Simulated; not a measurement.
# B2Ho, a composed functional: a self-consistent calculation at fixed positions

Program: an electronic-structure code (development build), plane waves with its own PAW datasets. The cell is a known structure type with other elements put in, then strained and with its atoms displaced. It was generated, and needn't be a real material.

## Input

Lengths are in Å, energies in eV and positions fractional. Keys for the starting density, mixing and convergence are left out.

```yaml
crystal:
  lattice:
    - [1.683901, 2.784852, 0.008241]
    - [-1.624528, 2.750573, -0.006792]
    - [0.016179, 0.0009, 3.593109]
  atoms:
    - { symbol: B, position: [0.293448, 0.386736, 0.544299] }
    - { symbol: B, position: [0.620547, 0.647966, 0.477712] }
    - { symbol: Ho, position: [0.059431, 0.972648, 0.007294] }
kpoints:
  mp_grid: { grid: [6, 6, 5], shift: [0.5, 0.5, 0.5] }
magnetization:
  spin_polarized: false
scf:
  occupations: { method: cold, width: 0.0101 }
  lower_state_search: "off"
hamiltonian:
  pseudopotentials: { kind: paw }
  xc: { exchange: { slater: 0.36, pbe: 0.64 }, correlation: lyp }
basis:
  ecutwfc: 420
```

## Result

- Free energy: -11505.0657 eV per cell, -3835.0219 eV per atom (its zero depends on the PAW datasets)
- Energy extrapolated to zero smearing: -11505.0656 eV per cell
- Valence electrons: 27
- k-points at the start of the run: 90
- Spin: not polarised

Electrons near each atom are the smooth valence density's integral over a sphere (radii in Å: B 1.15, Ho 1.40). The spheres may overlap, only waves up to 11 Å⁻¹ are summed, and the values aren't ionic charges.

| Atom | Electrons |
|---|---|
| B 1 | 3.16 |
| B 2 | 3.14 |
| Ho 3 | 19.44 |

Long-wave Fourier components of the smooth valence density, as the integral over the cell of the density times exp(-iG·r), in electrons:

| h k l | d, Å | Re | Im |
|---|---|---|---|
| 0 0 1 | 3.593 | 11.7 | -0.45 |
| 1 0 0 | 2.866 | 10.9 | -5.22 |
| 0 1 0 | 2.813 | 11.0 | 2.44 |
| 1 1 0 | 2.767 | 11.9 | -2.69 |
| 1 0 1 | 2.249 | 10.8 | -4.06 |
| 1 0 -1 | 2.232 | 10.4 | -3.19 |
| 0 1 -1 | 2.223 | 11.0 | 2.23 |
| 0 1 1 | 2.207 | 11.6 | 1.06 |
| 1 1 1 | 2.193 | 10.1 | -2.52 |
| 1 1 -1 | 2.192 | 10.9 | -1.44 |
| 0 0 2 | 1.796 | 8.52 | -0.81 |
| 1 -1 0 | 1.654 | 6.40 | -3.52 |
| 2 1 0 | 1.626 | 5.91 | -3.68 |
| 1 2 0 | 1.597 | 6.81 | -0.17 |

This state isn't known to be the ground state. Spin polarisation was switched off, and a magnetic state may lie much lower.
